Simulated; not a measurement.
# Sr3As3Ru3, PBE: a self-consistent calculation at fixed positions

Program: an electronic-structure code (development build), plane waves with its own PAW datasets. The cell is a known structure type with other elements put in, then strained and with its atoms displaced. It was generated, and needn't be a real material.

## Input

Lengths are in Å, energies in eV and positions fractional. Keys for the starting density, mixing and convergence are left out.

```yaml
crystal:
  lattice:
    - [3.622809, 6.319781, -0.022896]
    - [-3.812823, 6.429486, -0.150119]
    - [0.074507, -0.0585, 4.31187]
  atoms:
    - { symbol: Sr, position: [0.612794, 0.40363, 0.5085] }
    - { symbol: Sr, position: [0.482905, 0.947885, 0.4661] }
    - { symbol: Sr, position: [0.984146, 0.62259, 0.536885] }
    - { symbol: As, position: [0.026798, 0.002773, 0.571629] }
    - { symbol: As, position: [0.294264, 0.339659, 0.957993] }
    - { symbol: As, position: [0.649127, 0.641889, 0.047515] }
    - { symbol: Ru, position: [0.20085, 0.768615, 0.029626] }
    - { symbol: Ru, position: [0.76635, 0.995571, 0.992618] }
    - { symbol: Ru, position: [0.98442, 0.281669, 0.02361] }
kpoints:
  mp_grid: { grid: [3, 3, 4], shift: [0.5, 0.5, 0.5] }
magnetization:
  spin_polarized: false
scf:
  occupations: { method: fermi_dirac }
  lower_state_search: "off"
hamiltonian:
  pseudopotentials: { kind: paw }
  xc: pbe
basis:
  ecutwfc: 420
```

## Result

- Free energy: -42837.8871 eV per cell, -4759.7652 eV per atom (its zero depends on the PAW datasets)
- Energy extrapolated to zero smearing: -42837.7314 eV per cell
- Valence electrons: 123
- k-points at the start of the run: 18
- Spin: not polarised

Electrons near each atom are the smooth valence density's integral over a sphere (radii in Å: Sr 1.40, As 1.40, Ru 1.40). The spheres may overlap, only waves up to 11 Å⁻¹ are summed, and the values aren't ionic charges.

| Atom | Electrons |
|---|---|
| Sr 1 | 8.16 |
| Sr 2 | 8.21 |
| Sr 3 | 8.20 |
| As 4 | 14.04 |
| As 5 | 14.03 |
| As 6 | 14.24 |
| Ru 7 | 14.87 |
| Ru 8 | 14.88 |
| Ru 9 | 14.92 |

Long-wave Fourier components of the smooth valence density, as its integral over the cell times exp(-iG·r), in electrons:

| h k l | d, Å | Re | Im |
|---|---|---|---|
| 0 1 0 | 6.501 | 5.96 | 3.11 |
| 1 1 0 | 6.371 | 8.69 | -1.96 |
| 1 0 0 | 6.339 | 15.3 | 2.86 |
| 0 0 1 | 4.309 | 30.1 | 1.83 |
| 1 2 0 | 3.734 | 13.0 | 17.9 |
| 1 -1 0 | 3.715 | 13.4 | 9.65 |
| 0 1 -1 | 3.665 | -14.3 | -6.32 |
| 2 1 0 | 3.642 | 21.6 | -3.68 |
| 1 1 -1 | 3.614 | 1.92 | -0.91 |
| 1 0 1 | 3.590 | 4.02 | 4.08 |
| 1 0 -1 | 3.538 | -3.07 | -7.82 |
| 1 1 1 | 3.526 | -13.1 | 3.48 |
| 0 1 1 | 3.522 | -3.76 | 1.15 |
| 0 2 0 | 3.250 | 0.35 | 8.66 |

This state isn't known to be the ground state.
